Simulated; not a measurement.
# Br4, PBE: a self-consistent calculation at fixed positions

Program: an electronic-structure code (development build), plane waves with its own PAW datasets. The cell is a known structure type with other elements put in, at an estimated volume. It was generated, and needn't be a real material.

## Input

Lengths are in Å, energies in eV and positions fractional. Keys for the starting density, mixing and convergence are left out.

```yaml
crystal:
  lattice:
    - [-3.332499, 0.0, 2.392563]
    - [0.0, -8.822577, 0.0]
    - [3.332499, 0.0, 2.392563]
  atoms:
    - { symbol: Br, position: [0.13, 0.9, 0.13] }
    - { symbol: Br, position: [0.63, 0.6, 0.63] }
    - { symbol: Br, position: [0.87, 0.1, 0.87] }
    - { symbol: Br, position: [0.37, 0.4, 0.37] }
kpoints:
  mp_grid: { grid: [5, 2, 5], shift: [0.0, 0.0, 0.0] }
magnetization:
  spin_polarized: false
scf:
  occupations: { method: fermi_dirac, width: 0.0417 }
  lower_state_search: "off"
hamiltonian:
  pseudopotentials: { kind: paw }
  xc: pbe
basis:
  ecutwfc: 420
```

## Result

- Free energy: -11132.0197 eV per cell, -2783.0049 eV per atom (its zero depends on the PAW datasets)
- Energy extrapolated to zero smearing: -11132.0197 eV per cell
- Valence electrons: 28
- k-points at the start of the run: 18
- Spin: not polarised

Electrons near each atom are the smooth valence density's integral over a sphere (radii in Å: Br 1.40). The spheres may overlap, only waves up to 11 Å⁻¹ are summed, and the values aren't ionic charges.

| Atom | Electrons |
|---|---|
| Br 1 | 6.16 |
| Br 2 | 6.16 |
| Br 3 | 6.16 |
| Br 4 | 6.16 |

Long-wave Fourier components of the smooth valence density, as its integral over the cell times exp(-iG·r), in electrons:

| h k l | d, Å | Re | Im |
|---|---|---|---|
| 0 2 0 | 4.411 | 5.72 | 0.00 |
| 0 1 1 | 3.557 | 7.95 | 0.00 |
| 0 1 -1 | 3.557 | 7.95 | 0.00 |
| 1 1 0 | 3.557 | 7.95 | 0.00 |
| 1 -1 0 | 3.557 | 7.95 | 0.00 |
| 1 0 -1 | 3.333 | 12.9 | 0.00 |
| 0 2 1 | 2.916 | 7.37 | 0.00 |
| 0 2 -1 | 2.916 | -7.37 | 0.00 |
| 1 2 0 | 2.916 | 7.37 | 0.00 |
| 1 -2 0 | 2.916 | -7.37 | 0.00 |
| 1 2 -1 | 2.659 | 2.76 | 0.00 |
| 1 -2 -1 | 2.659 | 2.76 | 0.00 |
| 1 0 1 | 2.393 | -0.24 | 0.00 |
| 0 3 1 | 2.345 | -1.72 | 0.00 |

This state isn't known to be the ground state.
